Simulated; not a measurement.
# Dy4Se3N2, PBE: a self-consistent calculation at fixed positions

Program: an electronic-structure code (development build), plane waves with its own PAW datasets. The cell is a known structure type with other elements put in, at an estimated volume. It was generated, and needn't be a real material.

## Input

Lengths are in Å, energies in eV and positions fractional. Keys for the starting density, mixing and convergence are left out.

```yaml
crystal:
  lattice:
    - [0.0, 3.95114064, 0.0]
    - [6.68156665, -1.97557032, 0.0]
    - [0.03306855, 1.97557032, -7.89607905]
  atoms:
    - { symbol: Dy, position: [0.11416, 0.86915, 0.64083] }
    - { symbol: Dy, position: [0.88584, 0.13085, 0.35917] }
    - { symbol: Se, position: [0.0, 0.0, 0.0] }
    - { symbol: "N", position: [0.2887, 0.9376, 0.3602] }
    - { symbol: "N", position: [0.7113, 0.0624, 0.6398] }
    - { symbol: Se, position: [0.39381, 0.55982, 0.7722] }
    - { symbol: Se, position: [0.60619, 0.44018, 0.2278] }
    - { symbol: Dy, position: [0.29206, 0.73251, 0.14839] }
    - { symbol: Dy, position: [0.70794, 0.26749, 0.85161] }
kpoints:
  mp_grid: { grid: [5, 3, 3], shift: [0.0, 0.5, 0.5] }
magnetization:
  spin_polarized: true
scf:
  occupations: { method: fermi_dirac }
hamiltonian:
  pseudopotentials: { kind: paw }
  xc: pbe
basis:
  ecutwfc: 420
```

## Result

- Free energy: -59612.1529 eV per cell, -6623.5725 eV per atom (its zero depends on the PAW datasets)
- Energy extrapolated to zero smearing: -59611.8521 eV per cell
- Valence electrons: 138
- k-points at the start of the run: 23 (the crystal's symmetry wasn't imposed)
- Spin: collinear
- Total spin moment of the cell: about 0.0 μB

Electrons near each atom are the smooth valence density's integral over a sphere (radii in Å: Dy 1.40, Se 1.40, N 1.02). The spheres may overlap, only waves up to 11 Å⁻¹ are summed, and the values aren't ionic charges. The spin moments are the program's own, from other spheres that don't overlap.

| Atom | Electrons | Spin moment, μB |
|---|---|---|
| Dy 1 | 17.84 | 4.79 |
| Dy 2 | 17.84 | -4.79 |
| Se 3 | 15.17 | 0.00 |
| N 4 | 4.86 | -0.04 |
| N 5 | 4.86 | 0.04 |
| Se 6 | 15.10 | 0.00 |
| Se 7 | 15.10 | 0.00 |
| Dy 8 | 17.85 | -4.69 |
| Dy 9 | 17.85 | 4.69 |

Long-wave Fourier components of the smooth valence density, as its integral over the cell times exp(-iG·r), in electrons:

| h k l | d, Å | Re | Im |
|---|---|---|---|
| 0 0 1 | 7.896 | 11.7 | 0.00 |
| 0 1 0 | 6.681 | 16.4 | 0.00 |
| 0 1 1 | 5.111 | -11.3 | 0.00 |
| 0 1 -1 | 5.090 | -11.7 | 0.00 |
| 0 0 2 | 3.948 | -27.8 | 0.00 |
| 1 0 1 | 3.685 | -5.74 | 0.00 |
| 1 -1 0 | 3.685 | -5.75 | 0.00 |
| 1 0 0 | 3.683 | 4.92 | 0.00 |
| 1 -1 1 | 3.683 | 4.92 | 0.00 |
| 0 1 2 | 3.405 | 68.9 | 0.00 |
| 0 1 -2 | 3.393 | -11.3 | 0.00 |
| 0 2 0 | 3.341 | 6.04 | 0.00 |
| 0 2 1 | 3.081 | -8.89 | 0.00 |
| 1 0 2 | 3.077 | -3.10 | 0.00 |

This state isn't known to be the ground state. An open f shell has many self-consistent states, and a run often ends in a higher one.
